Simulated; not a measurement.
# C4B2N2, a composed functional: a self-consistent calculation at fixed positions

Program: an electronic-structure code (development build), plane waves with its own PAW datasets. The cell matches entry 1525962 of the Crystallography Open Database, at 1.047 times its volume per atom.

## Input

Lengths are in Å, energies in eV and positions fractional. Keys for the starting density, mixing and convergence are left out.

```yaml
crystal:
  lattice:
    - [3.6086, 0.0, 0.0]
    - [0.0, 3.654297, 0.0]
    - [0.0, 0.0, 3.607788]
  atoms:
    - { symbol: C, position: [0.5, 0.255, 0.25] }
    - { symbol: C, position: [0.5, 0.745, 0.75] }
    - { symbol: B, position: [0.0, 0.748, 0.25] }
    - { symbol: B, position: [0.0, 0.252, 0.75] }
    - { symbol: "N", position: [0.258, 0.0, 0.0] }
    - { symbol: "N", position: [0.742, 0.0, 0.5] }
    - { symbol: C, position: [0.742, 0.5, 0.0] }
    - { symbol: C, position: [0.258, 0.5, 0.5] }
kpoints:
  mp_grid: { grid: [5, 5, 5], shift: [0.0, 0.5, 0.0] }
magnetization:
  spin_polarized: false
scf:
  occupations: { method: fermi_dirac }
  lower_state_search: "off"
hamiltonian:
  pseudopotentials: { kind: paw }
  xc: { exchange: rpw86, correlation: pbe }
basis:
  ecutwfc: 420
```

## Result

- Free energy: -2112.3374 eV per cell, -264.0422 eV per atom (its zero depends on the PAW datasets)
- Energy extrapolated to zero smearing: -2112.3374 eV per cell
- Valence electrons: 32
- k-points at the start of the run: 27
- Spin: not polarised

Electrons near each atom are the smooth valence density's integral over a sphere (radii in Å: C 1.06, B 1.15, N 1.02). The spheres may overlap, only waves up to 11 Å⁻¹ are summed, and the values aren't ionic charges.

| Atom | Electrons |
|---|---|
| C 1 | 4.52 |
| C 2 | 4.52 |
| B 3 | 4.20 |
| B 4 | 4.20 |
| N 5 | 5.40 |
| N 6 | 5.40 |
| C 7 | 4.71 |
| C 8 | 4.71 |

Long-wave Fourier components of the smooth valence density, as the integral over the cell of the density times exp(-iG·r), in electrons:

| h k l | d, Å | Re | Im |
|---|---|---|---|
| 0 1 0 | 3.654 | 1.49 | 0.00 |
| 1 0 0 | 3.609 | -2.32 | 0.00 |
| 1 1 0 | 2.568 | -0.05 | 0.00 |
| 1 -1 0 | 2.568 | -0.05 | 0.00 |
| 0 1 1 | 2.567 | -1.39 | 0.00 |
| 0 1 -1 | 2.567 | 1.39 | 0.00 |
| 1 0 1 | 2.551 | 0.00 | -1.61 |
| 1 0 -1 | 2.551 | 0.00 | -1.61 |
| 1 1 1 | 2.092 | 4.08 | -7.61 |
| 1 1 -1 | 2.092 | -4.08 | -7.61 |
| 1 -1 1 | 2.092 | -4.08 | -7.61 |
| 1 -1 -1 | 2.092 | 4.08 | -7.61 |
| 0 2 0 | 1.827 | 2.90 | 0.00 |
| 2 0 0 | 1.804 | -2.89 | 0.00 |

This state isn't known to be the ground state.
